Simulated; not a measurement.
# Se4Ga2CdTl4Na4, a composed functional: a self-consistent calculation at fixed positions

Program: an electronic-structure code (development build), plane waves with its own PAW datasets. The cell is a stack of two films. It was generated, and needn't be a real material.

## Input

Lengths are in Å, energies in eV and positions fractional. Keys for the starting density, mixing and convergence are left out.

```yaml
crystal:
  lattice:
    - [5.56091, -0.041905, -0.023702]
    - [2.739939, 5.334351, 0.009455]
    - [-0.058697, 0.054573, 13.85622]
  atoms:
    - { symbol: Se, position: [0.268181, 0.052333, 0.057138] }
    - { symbol: Se, position: [0.883345, 0.755598, 0.150789] }
    - { symbol: Se, position: [0.603678, 0.337109, 0.257177] }
    - { symbol: Se, position: [0.322427, 0.929263, 0.388901] }
    - { symbol: Ga, position: [0.038971, 0.016146, 0.215724] }
    - { symbol: Ga, position: [0.345881, 0.382294, 0.105327] }
    - { symbol: Cd, position: [0.692135, 0.62201, 0.318313] }
    - { symbol: Tl, position: [0.350567, 0.3048, 0.567198] }
    - { symbol: Tl, position: [0.632266, 0.686643, 0.819346] }
    - { symbol: Tl, position: [0.633843, 0.635646, 0.637582] }
    - { symbol: Tl, position: [0.996304, 0.94572, 0.892679] }
    - { symbol: Na, position: [0.978288, 0.97145, 0.696816] }
    - { symbol: Na, position: [0.331832, 0.292538, 0.94694] }
    - { symbol: Na, position: [0.974909, 0.989937, 0.497168] }
    - { symbol: Na, position: [0.266656, 0.332781, 0.764636] }
kpoints:
  mp_grid: { grid: [4, 4, 2], shift: [0.5, 0.5, 0.5] }
magnetization:
  spin_polarized: false
scf:
  occupations: { method: fermi_dirac }
  lower_state_search: "off"
hamiltonian:
  pseudopotentials: { kind: paw }
  xc: { exchange: { pbe: 0.81, b88: 0.19 }, correlation: pbe }
basis:
  ecutwfc: 420
```

## Result

- Free energy: -89465.9672 eV per cell, -5964.3978 eV per atom (its zero depends on the PAW datasets)
- Energy extrapolated to zero smearing: -89465.8842 eV per cell
- Valence electrons: 198
- k-points at the start of the run: 16
- Spin: not polarised

Electrons near each atom are the smooth valence density's integral over a sphere (radii in Å: Se 1.40, Ga 1.40, Cd 1.40, Tl 1.40, Na 1.40). The spheres may overlap, only waves up to 11 Å⁻¹ are summed, and the values aren't ionic charges.

| Atom | Electrons |
|---|---|
| Se 1 | 15.18 |
| Se 2 | 15.07 |
| Se 3 | 15.44 |
| Se 4 | 15.17 |
| Ga 5 | 12.09 |
| Ga 6 | 12.13 |
| Cd 7 | 19.17 |
| Tl 8 | 11.23 |
| Tl 9 | 11.38 |
| Tl 10 | 11.37 |
| Tl 11 | 11.27 |
| Na 12 | 8.33 |
| Na 13 | 8.72 |
| Na 14 | 8.41 |
| Na 15 | 8.34 |

Long-wave Fourier components of the smooth valence density, as its integral over the cell times exp(-iG·r), in electrons:

| h k l | d, Å | Re | Im |
|---|---|---|---|
| 0 0 1 | 13.855 | 8.70 | -28.3 |
| 0 0 2 | 6.928 | -24.4 | -8.70 |
| 0 1 0 | 5.355 | 14.5 | 5.41 |
| 0 1 1 | 5.008 | 6.92 | -11.5 |
| 0 1 -1 | 4.982 | 2.69 | -7.62 |
| 1 0 0 | 4.965 | -8.70 | -9.58 |
| 1 1 0 | 4.905 | 1.66 | -12.1 |
| 1 0 -1 | 4.691 | 1.19 | -18.9 |
| 1 0 1 | 4.658 | 18.7 | -11.6 |
| 1 1 -1 | 4.629 | -2.57 | 28.6 |
| 0 0 3 | 4.619 | -0.12 | 4.14 |
| 1 1 1 | 4.618 | -20.5 | 10.8 |
| 0 1 2 | 4.253 | 7.45 | -9.99 |
| 0 1 -2 | 4.221 | 34.2 | -19.7 |

This state isn't known to be the ground state.
